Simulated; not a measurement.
# Na2B2F8, PBE: a self-consistent calculation at fixed positions

Program: an electronic-structure code (development build), plane waves with its own PAW datasets. The cell is strained, with displaced atoms. It was generated, and needn't be a real material.

## Input

Lengths are in Å, energies in eV and positions fractional. Keys for the starting density, mixing and convergence are left out.

```yaml
crystal:
  lattice:
    - [3.347656, 3.057908, -0.091475]
    - [3.614385, -3.349125, -0.119665]
    - [0.209744, -0.030574, -6.841535]
  atoms:
    - { symbol: Na, position: [0.642519, 0.38999, 0.756681] }
    - { symbol: Na, position: [0.370744, 0.714368, 0.235545] }
    - { symbol: B, position: [0.152236, 0.867222, 0.741602] }
    - { symbol: B, position: [0.83978, 0.148484, 0.285033] }
    - { symbol: F, position: [0.298609, 0.702161, 0.936006] }
    - { symbol: F, position: [0.71285, 0.288532, 0.420664] }
    - { symbol: F, position: [0.701023, 0.267957, 0.109484] }
    - { symbol: F, position: [0.307636, 0.744472, 0.580933] }
    - { symbol: F, position: [0.204417, 0.106536, 0.728847] }
    - { symbol: F, position: [0.844359, 0.842731, 0.25888] }
    - { symbol: F, position: [0.13344, 0.178465, 0.26547] }
    - { symbol: F, position: [0.833586, 0.803626, 0.751105] }
kpoints:
  mp_grid: { grid: [4, 4, 3], shift: [0.0, 0.5, 0.0] }
magnetization:
  spin_polarized: false
scf:
  occupations: { method: fermi_dirac }
  lower_state_search: "off"
hamiltonian:
  pseudopotentials: { kind: paw }
  xc: pbe
basis:
  ecutwfc: 420
```

## Result

- Free energy: -9762.6421 eV per cell, -813.5535 eV per atom (its zero depends on the PAW datasets)
- Energy extrapolated to zero smearing: -9762.6421 eV per cell
- Valence electrons: 80
- k-points at the start of the run: 24
- Spin: not polarised

Electrons near each atom are the smooth valence density's integral over a sphere (radii in Å: Na 1.40, B 1.15, F 0.96). The spheres may overlap, only waves up to 11 Å⁻¹ are summed, and the values aren't ionic charges.

| Atom | Electrons |
|---|---|
| Na 1 | 8.22 |
| Na 2 | 8.35 |
| B 3 | 5.95 |
| B 4 | 6.37 |
| F 5 | 6.73 |
| F 6 | 6.93 |
| F 7 | 6.82 |
| F 8 | 6.83 |
| F 9 | 6.96 |
| F 10 | 6.77 |
| F 11 | 6.88 |
| F 12 | 6.77 |

Long-wave Fourier components of the smooth valence density, as its integral over the cell times exp(-iG·r), in electrons:

| h k l | d, Å | Re | Im |
|---|---|---|---|
| 0 0 1 | 6.832 | -1.69 | -1.64 |
| 0 1 0 | 4.906 | 3.85 | 4.22 |
| 1 0 0 | 4.516 | -2.76 | 0.66 |
| 0 1 1 | 4.076 | -7.65 | -0.82 |
| 0 1 -1 | 3.900 | 2.57 | 4.79 |
| 1 0 1 | 3.831 | 2.46 | -2.70 |
| 1 0 -1 | 3.707 | -5.64 | 1.58 |
| 1 1 0 | 3.467 | 28.0 | -6.87 |
| 0 0 2 | 3.416 | -27.7 | -1.56 |
| 1 -1 0 | 3.195 | -3.38 | -3.45 |
| 1 1 1 | 3.170 | 1.57 | 0.99 |
| 1 1 -1 | 3.019 | 0.41 | 4.89 |
| 1 -1 -1 | 2.900 | -15.6 | -2.20 |
| 1 -1 1 | 2.889 | 13.6 | 5.84 |

This state isn't known to be the ground state.
